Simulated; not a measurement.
# MgAlSb5, r2SCAN: a self-consistent calculation at fixed positions

Program: an electronic-structure code (development build), plane waves with its own PAW datasets. The cell is a known structure type with other elements put in, at an estimated volume, with no exact symmetry. It was generated, and needn't be a real material.

## Input

Lengths are in Å, energies in eV and positions fractional. Keys for the starting density, mixing and convergence are left out.

```yaml
crystal:
  lattice:
    - [0.09733044, -0.00591856, 4.51004086]
    - [4.76439211, -3.97733029, 2.35996476]
    - [4.47616349, 3.75073272, -2.16030437]
  atoms:
    - { symbol: Mg, position: [0.982514, 0.033726, 0.960513] }
    - { symbol: Al, position: [0.977896, 0.512131, 0.511432] }
    - { symbol: Sb, position: [0.050146, 0.718347, 0.748887] }
    - { symbol: Sb, position: [0.973899, 0.257972, 0.241855] }
    - { symbol: Sb, position: [0.443881, 0.495431, 0.460834] }
    - { symbol: Sb, position: [0.749923, 0.787431, 0.252672] }
    - { symbol: Sb, position: [0.166837, 0.229603, 0.753571] }
kpoints:
  mp_grid: { grid: [5, 3, 3], shift: [0.5, 0.5, 0.0] }
magnetization:
  spin_polarized: false
scf:
  occupations: { method: fermi_dirac }
  lower_state_search: "off"
hamiltonian:
  pseudopotentials: { kind: paw }
  xc: r2scan
basis:
  ecutwfc: 500
```

## Result

- Free energy: -34947.5623 eV per cell, -4992.5089 eV per atom (its zero depends on the PAW datasets)
- Energy extrapolated to zero smearing: -34947.4965 eV per cell
- Valence electrons: 88
- k-points at the start of the run: 23
- Spin: not polarised

Electrons near each atom are the smooth valence density's integral over a sphere (radii in Å: Mg 1.40, Al 1.40, Sb 1.40). The spheres may overlap, only waves up to 11 Å⁻¹ are summed, and the values aren't ionic charges.

| Atom | Electrons |
|---|---|
| Mg 1 | 9.60 |
| Al 2 | 4.83 |
| Sb 3 | 13.52 |
| Sb 4 | 13.34 |
| Sb 5 | 13.55 |
| Sb 6 | 13.45 |
| Sb 7 | 13.59 |

Long-wave Fourier components of the smooth valence density, as its integral over the cell times exp(-iG·r), in electrons:

| h k l | d, Å | Re | Im |
|---|---|---|---|
| 0 1 0 | 6.067 | -4.74 | -2.60 |
| 0 0 1 | 5.780 | -5.10 | -0.73 |
| 0 1 1 | 4.613 | 20.9 | -0.89 |
| 1 1 0 | 4.120 | -0.12 | -0.99 |
| 1 0 -1 | 3.982 | -7.41 | -5.53 |
| 1 1 -1 | 3.893 | 10.4 | -6.72 |
| 1 0 0 | 3.890 | 25.1 | -2.83 |
| 0 1 -1 | 3.858 | 18.8 | -4.15 |
| 1 2 0 | 3.071 | -29.3 | -8.84 |
| 0 2 0 | 3.034 | -17.7 | -3.37 |
| 1 1 1 | 2.992 | -9.58 | -3.36 |
| 1 -1 -1 | 2.956 | -16.0 | 3.39 |
| 0 2 1 | 2.906 | 7.82 | -3.81 |
| 0 0 2 | 2.890 | -20.2 | 7.00 |

This state isn't known to be the ground state.
